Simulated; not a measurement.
# Mg3La, a composed functional: a self-consistent calculation at fixed positions

Program: an electronic-structure code (development build), plane waves with its own PAW datasets. The cell is a known structure type with other elements put in, at an estimated volume. It was generated, and needn't be a real material.

## Input

Lengths are in Å, energies in eV and positions fractional. Keys for the starting density, mixing and convergence are left out.

```yaml
crystal:
  lattice:
    - [0.0, 3.763786, 3.763786]
    - [3.763786, 0.0, 3.763786]
    - [3.763786, 3.763786, 0.0]
  atoms:
    - { symbol: Mg, position: [0.25, 0.25, 0.25] }
    - { symbol: Mg, position: [0.75, 0.75, 0.75] }
    - { symbol: Mg, position: [0.5, 0.5, 0.5] }
    - { symbol: La, position: [0.0, 0.0, 0.0] }
kpoints:
  mp_grid: { grid: [3, 3, 3], shift: [0, 0, 0] }
magnetization:
  spin_polarized: false
scf:
  occupations: { method: gaussian, width: 0.0179 }
hamiltonian:
  pseudopotentials: { kind: paw }
  xc:
    exchange: pbe
    correlation: pbe
    exx: { coeff: 0.321, omega: 0.22 }
basis:
  ecutwfc: 420
```

## Result

The hybrid ran on the mesh above. Its free energy and density were then corrected to a 4×4×4 mesh, by adding the change that a PBE run showed between the two meshes.

- Free energy: -12029.0069 eV per cell, -3007.2517 eV per atom (its zero depends on the PAW datasets)
- Valence electrons: 41
- k-points at the start of the run: 4
- Spin: not polarised

Electrons near each atom are the smooth valence density's integral over a sphere (radii in Å: Mg 1.40, La 1.40). The spheres may overlap, only waves up to 11 Å⁻¹ are summed, and the values aren't ionic charges.

| Atom | Electrons |
|---|---|
| Mg 1 | 8.92 |
| Mg 2 | 8.92 |
| Mg 3 | 8.82 |
| La 4 | 8.18 |

Long-wave Fourier components of the smooth valence density, as its integral over the cell times exp(-iG·r), in electrons:

| h k l | d, Å | Re | Im |
|---|---|---|---|
| 0 0 1 | 4.346 | -1.83 | 0.00 |
| 0 1 0 | 4.346 | -1.83 | 0.00 |
| 1 0 0 | 4.346 | -1.83 | 0.00 |
| 1 1 1 | 4.346 | -1.83 | 0.00 |
| 0 1 1 | 3.764 | -2.36 | 0.00 |
| 1 0 1 | 3.764 | -2.36 | 0.00 |
| 1 1 0 | 3.764 | -2.36 | 0.00 |
| 0 1 -1 | 2.661 | 23.1 | 0.00 |
| 1 0 -1 | 2.661 | 23.1 | 0.00 |
| 1 1 2 | 2.661 | 23.1 | 0.00 |
| 1 -1 0 | 2.661 | 23.1 | 0.00 |
| 1 2 1 | 2.661 | 23.1 | 0.00 |
| 2 1 1 | 2.661 | 23.1 | 0.00 |
| 1 1 -1 | 2.270 | -3.96 | 0.00 |

This state isn't known to be the ground state.
